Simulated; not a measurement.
# Ir2P, B3LYP5: a self-consistent calculation at fixed positions

Program: an electronic-structure code (development build), plane waves with its own PAW datasets. The cell is a known structure type with other elements put in, at an estimated volume. It was generated, and needn't be a real material.

## Input

Lengths are in Å, energies in eV and positions fractional. Keys for the starting density, mixing and convergence are left out.

```yaml
crystal:
  lattice:
    - [0.0, 2.83054391, 2.83054391]
    - [2.83054391, 0.0, 2.83054391]
    - [2.83054391, 2.83054391, 0.0]
  atoms:
    - { symbol: Ir, position: [0.25, 0.25, 0.25], spin: 1.0 }
    - { symbol: Ir, position: [0.75, 0.75, 0.75], spin: 1.0 }
    - { symbol: P, position: [0.0, 0.0, 0.0], spin: 0.0 }
kpoints:
  mp_grid: { grid: [3, 3, 3], shift: [0, 0, 0] }
magnetization:
  spin_polarized: true
scf:
  occupations: { method: fermi_dirac }
hamiltonian:
  pseudopotentials: { kind: paw }
  xc: b3lyp5
basis:
  ecutwfc: 420
```

## Result

The hybrid ran on the mesh above. Its free energy and density were then corrected to a 6×6×6 mesh, by adding the change that a BLYP run showed between the two meshes.

- Free energy: -24639.1127 eV per cell, -8213.0376 eV per atom (its zero depends on the PAW datasets)
- Valence electrons: 39
- k-points at the start of the run: 4
- Spin: collinear, with every site's spin moment under 0.01 μB

Electrons near each atom are the smooth valence density's integral over a sphere (radii in Å: Ir 1.40, P 1.39). The spheres may overlap, only waves up to 11 Å⁻¹ are summed, and the values aren't ionic charges.

| Atom | Electrons |
|---|---|
| Ir 1 | 16.22 |
| Ir 2 | 16.22 |
| P 3 | 5.39 |

Long-wave Fourier components of the smooth valence density, as its integral over the cell times exp(-iG·r), in electrons:

| h k l | d, Å | Re | Im |
|---|---|---|---|
| 0 1 0 | 3.268 | 2.02 | 0.00 |
| 1 0 0 | 3.268 | 2.02 | 0.00 |
| 1 1 1 | 3.268 | 2.02 | 0.00 |
| 0 0 1 | 3.268 | 2.02 | 0.00 |
| 0 1 1 | 2.830 | -17.3 | 0.00 |
| 1 0 1 | 2.830 | -17.3 | 0.00 |
| 1 1 0 | 2.830 | -17.3 | 0.00 |
| 1 1 2 | 2.002 | 11.7 | 0.00 |
| 1 2 1 | 2.002 | 11.7 | 0.00 |
| 1 -1 0 | 2.002 | 11.7 | 0.00 |
| 2 1 1 | 2.002 | 11.7 | 0.00 |
| 0 1 -1 | 2.002 | 11.7 | 0.00 |
| 1 0 -1 | 2.002 | 11.7 | 0.00 |
| 1 2 2 | 1.707 | -0.14 | 0.00 |

This state isn't known to be the ground state.
